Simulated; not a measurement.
# InNOs2P4, PBE: a self-consistent calculation at fixed positions

Program: an electronic-structure code (development build), plane waves with its own PAW datasets. The cell is a stack of two films. It was generated, and needn't be a real material.

## Input

Lengths are in Å, energies in eV and positions fractional. Keys for the starting density, mixing and convergence are left out.

```yaml
crystal:
  lattice:
    - [3.151562, 0.003089, -0.035524]
    - [-0.004863, -4.955168, -0.217165]
    - [-0.091951, 0.357085, 7.771098]
  atoms:
    - { symbol: In, position: [0.360708, 0.48028, 0.107547] }
    - { symbol: "N", position: [0.295535, 0.973398, 0.09635] }
    - { symbol: Os, position: [0.528563, 0.851664, 0.436092] }
    - { symbol: Os, position: [0.985117, 0.323738, 0.798703] }
    - { symbol: P, position: [0.53269, 0.656841, 0.700399] }
    - { symbol: P, position: [0.581069, 0.940421, 0.892003] }
    - { symbol: P, position: [0.073054, 0.167559, 0.5433] }
    - { symbol: P, position: [0.070956, 0.483921, 0.333877] }
kpoints:
  mp_grid: { grid: [6, 4, 3], shift: [0.0, 0.0, 0.0] }
magnetization:
  spin_polarized: false
scf:
  occupations: { method: fermi_dirac }
  lower_state_search: "off"
hamiltonian:
  pseudopotentials: { kind: paw }
  xc: pbe
basis:
  ecutwfc: 420
```

## Result

- Free energy: -31768.0143 eV per cell, -3971.0018 eV per atom (its zero depends on the PAW datasets)
- Energy extrapolated to zero smearing: -31767.9587 eV per cell
- Valence electrons: 70
- k-points at the start of the run: 38
- Spin: not polarised

Electrons near each atom are the smooth valence density's integral over a sphere (radii in Å: In 1.40, N 1.02, Os 1.40, P 1.39). The spheres may overlap, only waves up to 11 Å⁻¹ are summed, and the values aren't ionic charges.

| Atom | Electrons |
|---|---|
| In 1 | 11.99 |
| N 2 | 4.63 |
| Os 3 | 15.09 |
| Os 4 | 15.22 |
| P 5 | 5.27 |
| P 6 | 5.22 |
| P 7 | 5.51 |
| P 8 | 5.30 |

Long-wave Fourier components of the smooth valence density, as its integral over the cell times exp(-iG·r), in electrons:

| h k l | d, Å | Re | Im |
|---|---|---|---|
| 0 0 1 | 7.747 | -0.23 | 2.34 |
| 0 1 0 | 4.940 | -4.43 | -0.97 |
| 0 1 -1 | 4.345 | -20.6 | -8.68 |
| 0 1 1 | 4.005 | 1.36 | -10.5 |
| 0 0 2 | 3.873 | 1.26 | 3.77 |
| 0 1 -2 | 3.190 | 11.6 | 3.80 |
| 1 0 0 | 3.151 | -5.80 | -7.20 |
| 1 0 -1 | 2.943 | 10.4 | -18.6 |
| 0 1 2 | 2.924 | 7.69 | 14.9 |
| 1 0 1 | 2.895 | -3.25 | 5.24 |
| 1 -1 0 | 2.661 | -4.11 | 19.1 |
| 1 1 0 | 2.652 | -7.26 | -12.0 |
| 0 0 3 | 2.582 | -11.7 | -19.3 |
| 1 1 -1 | 2.563 | -1.93 | 7.81 |

This state isn't known to be the ground state.
